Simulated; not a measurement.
# Cu4S8, LDA: a self-consistent calculation at fixed positions

Program: an electronic-structure code (development build), plane waves with its own PAW datasets. The cell matches entry 2101636 of the Crystallography Open Database, at 1.044 times its volume per atom.

## Input

Lengths are in Å, energies in eV and positions fractional. Keys for the starting density, mixing and convergence are left out.

```yaml
crystal:
  lattice:
    - [5.79086879, 0.0, 0.0]
    - [0.0, 5.78884011, 0.0]
    - [-0.00101434, 0.0, 5.78985445]
  atoms:
    - { symbol: Cu, position: [0.7591, 0.1, 0.494] }
    - { symbol: Cu, position: [0.2409, 0.6, 0.506] }
    - { symbol: Cu, position: [0.2513, 0.107, 0.998] }
    - { symbol: Cu, position: [0.7487, 0.607, 0.002] }
    - { symbol: S, position: [0.855, 0.004, 0.101] }
    - { symbol: S, position: [0.145, 0.504, 0.899] }
    - { symbol: S, position: [0.15, 0.003, 0.602] }
    - { symbol: S, position: [0.85, 0.503, 0.398] }
    - { symbol: S, position: [0.647, 0.212, 0.894] }
    - { symbol: S, position: [0.353, 0.712, 0.106] }
    - { symbol: S, position: [0.357, 0.211, 0.395] }
    - { symbol: S, position: [0.643, 0.711, 0.605] }
kpoints:
  mp_grid: { grid: [3, 3, 3], shift: [0.5, 0.5, 0.5] }
magnetization:
  spin_polarized: false
scf:
  occupations: { method: gaussian, width: 0.0638 }
  lower_state_search: "off"
hamiltonian:
  pseudopotentials: { kind: paw }
  xc: lda
basis:
  ecutwfc: 420
```

## Result

- Free energy: -33181.2566 eV per cell, -2765.1047 eV per atom (its zero depends on the PAW datasets)
- Energy extrapolated to zero smearing: -33181.2500 eV per cell
- Valence electrons: 124
- k-points at the start of the run: 10
- Spin: not polarised

Electrons near each atom are the smooth valence density's integral over a sphere (radii in Å: Cu 1.40, S 1.32). The spheres may overlap, only waves up to 11 Å⁻¹ are summed, and the values aren't ionic charges.

| Atom | Electrons |
|---|---|
| Cu 1 | 18.60 |
| Cu 2 | 18.60 |
| Cu 3 | 18.60 |
| Cu 4 | 18.60 |
| S 5 | 5.40 |
| S 6 | 5.40 |
| S 7 | 5.40 |
| S 8 | 5.40 |
| S 9 | 5.39 |
| S 10 | 5.39 |
| S 11 | 5.39 |
| S 12 | 5.39 |

Long-wave Fourier components of the smooth valence density, as the integral over the cell of the density times exp(-iG·r), in electrons:

| h k l | d, Å | Re | Im |
|---|---|---|---|
| 1 0 0 | 5.791 | 1.48 | 0.00 |
| 1 0 -1 | 4.095 | -3.30 | 0.00 |
| 1 0 1 | 4.094 | -0.34 | 0.00 |
| 1 1 0 | 4.094 | -1.01 | 0.67 |
| 1 -1 0 | 4.094 | 1.01 | 0.67 |
| 0 1 1 | 4.094 | -0.45 | -0.65 |
| 0 1 -1 | 4.094 | 0.45 | 0.65 |
| 1 1 -1 | 3.343 | -29.4 | -38.8 |
| 1 -1 -1 | 3.343 | 29.4 | -38.8 |
| 1 1 1 | 3.343 | -29.4 | -39.0 |
| 1 -1 1 | 3.343 | 29.4 | -39.0 |
| 2 0 0 | 2.895 | -62.1 | 0.00 |
| 0 0 2 | 2.895 | 62.2 | 0.00 |
| 0 2 0 | 2.894 | 16.3 | -60.0 |

This state isn't known to be the ground state.
